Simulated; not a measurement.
# Sb3Li, r2SCAN: a self-consistent calculation at fixed positions

Program: an electronic-structure code (development build), plane waves with its own PAW datasets. The cell is a known structure type with other elements put in, at an estimated volume, with no exact symmetry. It was generated, and needn't be a real material.

## Input

Lengths are in Å, energies in eV and positions fractional. Keys for the starting density, mixing and convergence are left out.

```yaml
crystal:
  lattice:
    - [-0.00716357, 3.60394532, 3.48534738]
    - [3.44113102, -0.00783168, 3.48601549]
    - [3.42511227, 3.58859567, 0.00818708]
  atoms:
    - { symbol: Sb, position: [0.00577, 0.002717, 0.004135] }
    - { symbol: Li, position: [0.500575, 0.522203, 0.49539] }
    - { symbol: Sb, position: [0.242547, 0.24547, 0.243723] }
    - { symbol: Sb, position: [0.761746, 0.752785, 0.734166] }
kpoints:
  mp_grid: { grid: [5, 5, 5], shift: [0.0, 0.0, 0.0] }
magnetization:
  spin_polarized: false
scf:
  occupations: { method: gaussian, width: 0.0813 }
  lower_state_search: "off"
hamiltonian:
  pseudopotentials: { kind: paw }
  xc: r2scan
basis:
  ecutwfc: 500
```

## Result

- Free energy: -19701.5233 eV per cell, -4925.3808 eV per atom (its zero depends on the PAW datasets)
- Energy extrapolated to zero smearing: -19701.5194 eV per cell
- Valence electrons: 48
- k-points at the start of the run: 63
- Spin: not polarised

Electrons near each atom are the smooth valence density's integral over a sphere (radii in Å: Sb 1.40, Li 1.40). The spheres may overlap, only waves up to 11 Å⁻¹ are summed, and the values aren't ionic charges.

| Atom | Electrons |
|---|---|
| Sb 1 | 13.11 |
| Li 2 | 2.64 |
| Sb 3 | 13.14 |
| Sb 4 | 13.14 |

Long-wave Fourier components of the smooth valence density, as its integral over the cell times exp(-iG·r), in electrons:

| h k l | d, Å | Re | Im |
|---|---|---|---|
| 0 1 0 | 4.056 | 9.27 | 0.12 |
| 1 0 0 | 4.054 | 10.1 | -0.40 |
| 1 1 1 | 4.044 | 7.56 | -0.66 |
| 0 0 1 | 4.031 | 8.07 | -0.37 |
| 1 0 1 | 3.600 | -8.19 | -1.72 |
| 1 1 0 | 3.482 | -7.99 | -0.66 |
| 0 1 1 | 3.437 | -7.92 | -2.13 |
| 2 1 1 | 2.505 | 23.9 | -0.35 |
| 0 1 -1 | 2.500 | 24.0 | -1.16 |
| 1 -1 0 | 2.494 | 24.0 | -0.20 |
| 1 1 2 | 2.478 | 23.7 | 1.01 |
| 1 2 1 | 2.449 | 23.4 | -0.15 |
| 1 0 -1 | 2.443 | 23.4 | -1.33 |
| 2 0 1 | 2.159 | 3.70 | -0.71 |

This state isn't known to be the ground state.
